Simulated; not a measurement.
# AlTe2, PBEsol: a self-consistent calculation at fixed positions

Program: an electronic-structure code (development build), plane waves with its own PAW datasets. The cell is a known structure type with other elements put in, at an estimated volume. It was generated, and needn't be a real material.

## Input

Lengths are in Å, energies in eV and positions fractional. Keys for the starting density, mixing and convergence are left out.

```yaml
crystal:
  lattice:
    - [0.0, 3.254871, 3.254871]
    - [3.254871, 0.0, 3.254871]
    - [3.254871, 3.254871, 0.0]
  atoms:
    - { symbol: Al, position: [0.0, 0.0, 0.0] }
    - { symbol: Te, position: [0.25, 0.25, 0.25] }
    - { symbol: Te, position: [0.75, 0.75, 0.75] }
kpoints:
  mp_grid: { grid: [5, 5, 5], shift: [0.0, 0.0, 0.0] }
magnetization:
  spin_polarized: false
scf:
  occupations: { method: fermi_dirac, width: 0.0275 }
  lower_state_search: "off"
hamiltonian:
  pseudopotentials: { kind: paw }
  xc: pbesol
basis:
  ecutwfc: 420
```

## Result

- Free energy: -14326.6400 eV per cell, -4775.5467 eV per atom (its zero depends on the PAW datasets)
- Energy extrapolated to zero smearing: -14326.6319 eV per cell
- Valence electrons: 35
- k-points at the start of the run: 10
- Spin: not polarised

Electrons near each atom are the smooth valence density's integral over a sphere (radii in Å: Al 1.40, Te 1.40). The spheres may overlap, only waves up to 11 Å⁻¹ are summed, and the values aren't ionic charges.

| Atom | Electrons |
|---|---|
| Al 1 | 2.17 |
| Te 2 | 14.19 |
| Te 3 | 14.19 |

Long-wave Fourier components of the smooth valence density, as its integral over the cell times exp(-iG·r), in electrons:

| h k l | d, Å | Re | Im |
|---|---|---|---|
| 0 0 1 | 3.758 | 1.00 | 0.00 |
| 0 1 0 | 3.758 | 1.00 | 0.00 |
| 1 0 0 | 3.758 | 1.00 | 0.00 |
| 1 1 1 | 3.758 | 1.00 | 0.00 |
| 0 1 1 | 3.255 | -19.4 | 0.00 |
| 1 0 1 | 3.255 | -19.4 | 0.00 |
| 1 1 0 | 3.255 | -19.4 | 0.00 |
| 0 1 -1 | 2.301 | 14.3 | 0.00 |
| 1 0 -1 | 2.301 | 14.3 | 0.00 |
| 1 1 2 | 2.301 | 14.3 | 0.00 |
| 1 2 1 | 2.301 | 14.3 | 0.00 |
| 1 -1 0 | 2.301 | 14.3 | 0.00 |
| 2 1 1 | 2.301 | 14.3 | 0.00 |
| 0 1 2 | 1.963 | -0.22 | 0.00 |

This state isn't known to be the ground state.
